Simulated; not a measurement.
# TmPb3, PBE +U: a self-consistent calculation at fixed positions

Program: an electronic-structure code (development build), plane waves with its own PAW datasets. The cell is a known structure type with other elements put in, at an estimated volume. It was generated, and needn't be a real material.

## Input

Lengths are in Å, energies in eV and positions fractional. Keys for the starting density, mixing and convergence are left out.

```yaml
crystal:
  lattice:
    - [4.80194, 0.0, 0.0]
    - [0.0, 4.80194, 0.0]
    - [0.0, 0.0, 4.80194]
  atoms:
    - { symbol: Tm, position: [0.0, 0.0, 0.0] }
    - { symbol: Pb, position: [0.0, 0.5, 0.5] }
    - { symbol: Pb, position: [0.5, 0.0, 0.5] }
    - { symbol: Pb, position: [0.5, 0.5, 0.0] }
kpoints:
  mp_grid: { grid: [4, 4, 4], shift: [0.0, 0.0, 0.0] }
magnetization:
  spin_polarized: false
scf:
  occupations: { method: fermi_dirac }
hamiltonian:
  pseudopotentials: { kind: paw }
  xc: pbe
  hubbard:
    projectors: all-electron-ortho-atomic
    sites: [{ species: Tm, l: f, u_eff: 3.1 }]
basis:
  ecutwfc: 420
```

## Result

- Free energy: -48630.4710 eV per cell, -12157.6178 eV per atom (its zero depends on the PAW datasets)
- Energy extrapolated to zero smearing: -48630.3825 eV per cell
- Valence electrons: 65
- k-points at the start of the run: 36 (the crystal's symmetry wasn't imposed)
- Spin: not polarised

Electrons near each atom are the smooth valence density's integral over a sphere (radii in Å: Tm 1.40, Pb 1.40). The spheres may overlap, only waves up to 11 Å⁻¹ are summed, and the values aren't ionic charges.

| Atom | Electrons |
|---|---|
| Tm 1 | 20.92 |
| Pb 2 | 12.04 |
| Pb 3 | 12.05 |
| Pb 4 | 12.05 |

Eigenvalues of the Hubbard occupation matrices (for one spin):

- Tm 1 4f: 0.48 0.98 0.98 0.99 0.99 0.99 1.00

Long-wave Fourier components of the smooth valence density, as its integral over the cell times exp(-iG·r), in electrons:

| h k l | d, Å | Re | Im |
|---|---|---|---|
| 0 0 1 | 4.802 | 8.67 | 0.00 |
| 0 1 0 | 4.802 | 8.67 | 0.00 |
| 1 0 0 | 4.802 | 8.66 | 0.00 |
| 0 1 1 | 3.396 | 8.40 | 0.00 |
| 0 1 -1 | 3.396 | 8.40 | 0.00 |
| 1 0 1 | 3.396 | 8.41 | 0.00 |
| 1 0 -1 | 3.396 | 8.41 | 0.00 |
| 1 1 0 | 3.396 | 8.41 | 0.00 |
| 1 -1 0 | 3.396 | 8.41 | 0.00 |
| 1 1 1 | 2.772 | 35.6 | 0.00 |
| 1 1 -1 | 2.772 | 35.6 | 0.00 |
| 1 -1 1 | 2.772 | 35.6 | 0.00 |
| 1 -1 -1 | 2.772 | 35.6 | 0.00 |
| 0 0 2 | 2.401 | 30.7 | 0.00 |

This state isn't known to be the ground state.
